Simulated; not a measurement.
# Se2Ni2Ce2O2, a composed functional: a self-consistent calculation at fixed positions

Program: an electronic-structure code (development build), plane waves with its own PAW datasets. The cell is a known structure type with other elements put in, then strained and with its atoms displaced. It was generated, and needn't be a real material.

## Input

Lengths are in Å, energies in eV and positions fractional. Keys for the starting density, mixing and convergence are left out.

```yaml
crystal:
  lattice:
    - [4.006019, 0.001833, -0.0002]
    - [0.001833, 4.003402, -0.009808]
    - [-0.000426, -0.020871, 8.540357]
  atoms:
    - { symbol: Se, position: [0.261609, 0.24033, 0.668147] }
    - { symbol: Se, position: [0.756108, 0.752866, 0.324432] }
    - { symbol: Ni, position: [0.249237, 0.743812, 0.496727] }
    - { symbol: Ni, position: [0.753924, 0.220125, 0.504254] }
    - { symbol: Ce, position: [0.2672, 0.258538, 0.156553] }
    - { symbol: Ce, position: [0.757999, 0.750031, 0.852534] }
    - { symbol: O, position: [0.263593, 0.743924, 0.010102] }
    - { symbol: O, position: [0.737291, 0.242319, 0.999043] }
kpoints:
  mp_grid: { grid: [5, 5, 2], shift: [0.0, 0.5, 0.5] }
magnetization:
  spin_polarized: false
scf:
  occupations: { method: gaussian, width: 0.0105 }
  lower_state_search: "off"
hamiltonian:
  pseudopotentials: { kind: paw }
  xc: { exchange: slater, correlation: pbe }
basis:
  ecutwfc: 420
```

## Result

- Free energy: -35944.5328 eV per cell, -4493.0666 eV per atom (its zero depends on the PAW datasets)
- Energy extrapolated to zero smearing: -35944.5327 eV per cell
- Valence electrons: 104
- k-points at the start of the run: 25
- Spin: not polarised

Electrons near each atom are the smooth valence density's integral over a sphere (radii in Å: Se 1.40, Ni 1.38, Ce 1.40, O 0.95). The spheres may overlap, only waves up to 11 Å⁻¹ are summed, and the values aren't ionic charges.

| Atom | Electrons |
|---|---|
| Se 1 | 15.11 |
| Se 2 | 15.11 |
| Ni 3 | 17.57 |
| Ni 4 | 17.58 |
| Ce 5 | 9.35 |
| Ce 6 | 9.32 |
| O 7 | 5.59 |
| O 8 | 5.60 |

Long-wave Fourier components of the smooth valence density, as its integral over the cell times exp(-iG·r), in electrons:

| h k l | d, Å | Re | Im |
|---|---|---|---|
| 0 0 1 | 8.540 | -25.2 | -0.91 |
| 0 0 2 | 4.270 | 22.2 | -1.20 |
| 1 0 0 | 4.006 | -1.23 | 0.05 |
| 0 1 0 | 4.003 | 2.95 | 0.29 |
| 0 1 -1 | 3.632 | -15.3 | -0.32 |
| 1 0 -1 | 3.627 | -11.7 | 1.15 |
| 1 0 1 | 3.627 | 9.26 | 0.43 |
| 0 1 1 | 3.618 | 9.77 | 1.33 |
| 0 1 -2 | 2.928 | 28.1 | 0.15 |
| 1 0 -2 | 2.922 | 25.0 | -2.00 |
| 1 0 2 | 2.921 | -25.1 | 1.31 |
| 0 1 2 | 2.913 | -24.6 | -0.48 |
| 0 0 3 | 2.847 | -5.06 | 1.66 |
| 1 1 0 | 2.833 | 5.81 | 4.68 |

This state isn't known to be the ground state.
